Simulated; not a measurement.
# Tl2Lu2Pb2, a composed functional: a self-consistent calculation at fixed positions

Program: an electronic-structure code (development build), plane waves with its own PAW datasets. The cell is a known structure type with other elements put in, at an estimated volume. It was generated, and needn't be a real material.

## Input

Lengths are in Å, energies in eV and positions fractional. Keys for the starting density, mixing and convergence are left out.

```yaml
crystal:
  lattice:
    - [4.902331, 0.0, 0.0]
    - [-2.451165, 4.245544, 0.0]
    - [0.0, 0.0, 7.356991]
  atoms:
    - { symbol: Tl, position: [0.3333, 0.6667, 0.25] }
    - { symbol: Tl, position: [0.6666, 0.3333, 0.75] }
    - { symbol: Lu, position: [0.0, 0.0, 0.0] }
    - { symbol: Lu, position: [0.0, 0.0, 0.5] }
    - { symbol: Pb, position: [0.3333, 0.6667, 0.75] }
    - { symbol: Pb, position: [0.6666, 0.3333, 0.25] }
kpoints:
  mp_grid: { grid: [4, 4, 3], shift: [0.0, 0.0, 0.5] }
magnetization:
  spin_polarized: false
scf:
  occupations: { method: fermi_dirac }
  lower_state_search: "off"
hamiltonian:
  pseudopotentials: { kind: paw }
  xc: { exchange: rpw86, correlation: pbe }
basis:
  ecutwfc: 420
```

## Result

- Free energy: -76638.2234 eV per cell, -12773.0372 eV per atom (its zero depends on the PAW datasets)
- Energy extrapolated to zero smearing: -76638.1750 eV per cell
- Valence electrons: 104
- k-points at the start of the run: 14
- Spin: not polarised

Electrons near each atom are the smooth valence density's integral over a sphere (radii in Å: Tl 1.40, Lu 1.40, Pb 1.40). The spheres may overlap, only waves up to 11 Å⁻¹ are summed, and the values aren't ionic charges.

| Atom | Electrons |
|---|---|
| Tl 1 | 11.50 |
| Tl 2 | 11.50 |
| Lu 3 | 22.82 |
| Lu 4 | 22.82 |
| Pb 5 | 12.22 |
| Pb 6 | 12.22 |

Long-wave Fourier components of the smooth valence density, as its integral over the cell times exp(-iG·r), in electrons:

| h k l | d, Å | Re | Im |
|---|---|---|---|
| 0 1 0 | 4.245 | 21.1 | 0.00 |
| 1 0 0 | 4.245 | 21.1 | -0.01 |
| 1 -1 0 | 4.245 | 21.1 | -0.01 |
| 0 0 2 | 3.679 | 3.20 | 0.00 |
| 0 1 1 | 3.677 | -1.14 | 0.00 |
| 0 1 -1 | 3.677 | 1.14 | 0.00 |
| 1 0 1 | 3.677 | 1.14 | 0.00 |
| 1 0 -1 | 3.677 | -1.14 | 0.00 |
| 1 -1 1 | 3.677 | -1.14 | 0.00 |
| 1 -1 -1 | 3.677 | 1.14 | 0.00 |
| 0 1 2 | 2.780 | 45.7 | 0.00 |
| 0 1 -2 | 2.780 | 45.7 | 0.00 |
| 1 0 2 | 2.780 | 45.7 | 0.00 |
| 1 0 -2 | 2.780 | 45.7 | 0.00 |

This state isn't known to be the ground state.
